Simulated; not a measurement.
# Cu4Zn2Si2S8, PBE +U: a self-consistent calculation at fixed positions

Program: an electronic-structure code (development build), plane waves with its own PAW datasets. The cell matches entry 2229829 of the Crystallography Open Database, at 0.987 times its volume per atom.

## Input

Lengths are in Å, energies in eV and positions fractional. Keys for the starting density, mixing and convergence are left out.

```yaml
crystal:
  lattice:
    - [7.40433486, 0.0, 0.0]
    - [0.0, 6.37164648, 0.0]
    - [0.0, 0.0, 6.1121055]
  atoms:
    - { symbol: Cu, position: [0.24741, 0.17426, 0.33723] }
    - { symbol: Cu, position: [0.25259, 0.82574, 0.83723] }
    - { symbol: Cu, position: [0.75259, 0.17426, 0.33723] }
    - { symbol: Cu, position: [0.74741, 0.82574, 0.83723] }
    - { symbol: Zn, position: [0.0, 0.34747, 0.84124] }
    - { symbol: Zn, position: [0.5, 0.65253, 0.34124] }
    - { symbol: Si, position: [0.0, 0.6743, 0.3451] }
    - { symbol: Si, position: [0.5, 0.3257, 0.8451] }
    - { symbol: S, position: [0.0, 0.3611, 0.4632] }
    - { symbol: S, position: [0.5, 0.6389, 0.9632] }
    - { symbol: S, position: [0.0, 0.6784, 0.9961] }
    - { symbol: S, position: [0.5, 0.3216, 0.4961] }
    - { symbol: S, position: [0.26269, 0.1724, 0.9589] }
    - { symbol: S, position: [0.23731, 0.8276, 0.4589] }
    - { symbol: S, position: [0.73731, 0.1724, 0.9589] }
    - { symbol: S, position: [0.76269, 0.8276, 0.4589] }
kpoints:
  mp_grid: { grid: [3, 3, 3], shift: [0.0, 0.5, 0.5] }
magnetization:
  spin_polarized: false
scf:
  occupations: { method: fermi_dirac }
hamiltonian:
  pseudopotentials: { kind: paw }
  xc: pbe
  hubbard:
    projectors: all-electron-ortho-atomic
    sites: [{ species: Cu, l: d, u_eff: 5.45 }]
basis:
  ecutwfc: 420
```

## Result

- Free energy: -41634.0662 eV per cell, -2602.1291 eV per atom (its zero depends on the PAW datasets)
- Energy extrapolated to zero smearing: -41634.0662 eV per cell
- Valence electrons: 156
- k-points at the start of the run: 8
- Spin: not polarised

Electrons near each atom are the smooth valence density's integral over a sphere (radii in Å: Cu 1.40, Zn 1.40, Si 1.40, S 1.32). The spheres may overlap, only waves up to 11 Å⁻¹ are summed, and the values aren't ionic charges.

| Atom | Electrons |
|---|---|
| Cu 1 | 18.78 |
| Cu 2 | 18.78 |
| Cu 3 | 18.78 |
| Cu 4 | 18.78 |
| Zn 5 | 11.47 |
| Zn 6 | 11.47 |
| Si 7 | 4.16 |
| Si 8 | 4.16 |
| S 9 | 5.58 |
| S 10 | 5.58 |
| S 11 | 5.59 |
| S 12 | 5.59 |
| S 13 | 5.56 |
| S 14 | 5.56 |
| S 15 | 5.56 |
| S 16 | 5.56 |

Eigenvalues of the Hubbard occupation matrices (for one spin):

- Cu 1 3d: 0.98 0.99 0.99 0.99 0.99
- Cu 2 3d: 0.98 0.99 0.99 0.99 0.99
- Cu 3 3d: 0.98 0.99 0.99 0.99 0.99
- Cu 4 3d: 0.98 0.99 0.99 0.99 0.99

Long-wave Fourier components of the smooth valence density, as its integral over the cell times exp(-iG·r), in electrons:

| h k l | d, Å | Re | Im |
|---|---|---|---|
| 0 1 0 | 6.372 | 16.0 | 0.00 |
| 1 1 0 | 4.830 | 0.00 | -11.1 |
| 1 -1 0 | 4.830 | 0.00 | 11.1 |
| 1 0 1 | 4.714 | 6.72 | 10.2 |
| 1 0 -1 | 4.714 | 6.72 | -10.2 |
| 0 1 1 | 4.411 | -31.7 | 19.5 |
| 0 1 -1 | 4.411 | 31.7 | 19.5 |
| 1 1 1 | 3.789 | -4.41 | -7.32 |
| 1 1 -1 | 3.789 | -4.41 | 7.32 |
| 1 -1 1 | 3.789 | -4.41 | -7.32 |
| 1 -1 -1 | 3.789 | -4.41 | 7.32 |
| 2 0 0 | 3.702 | -41.7 | 0.00 |
| 2 1 0 | 3.201 | -50.3 | 0.00 |
| 2 -1 0 | 3.201 | -50.3 | 0.00 |

This state isn't known to be the ground state.
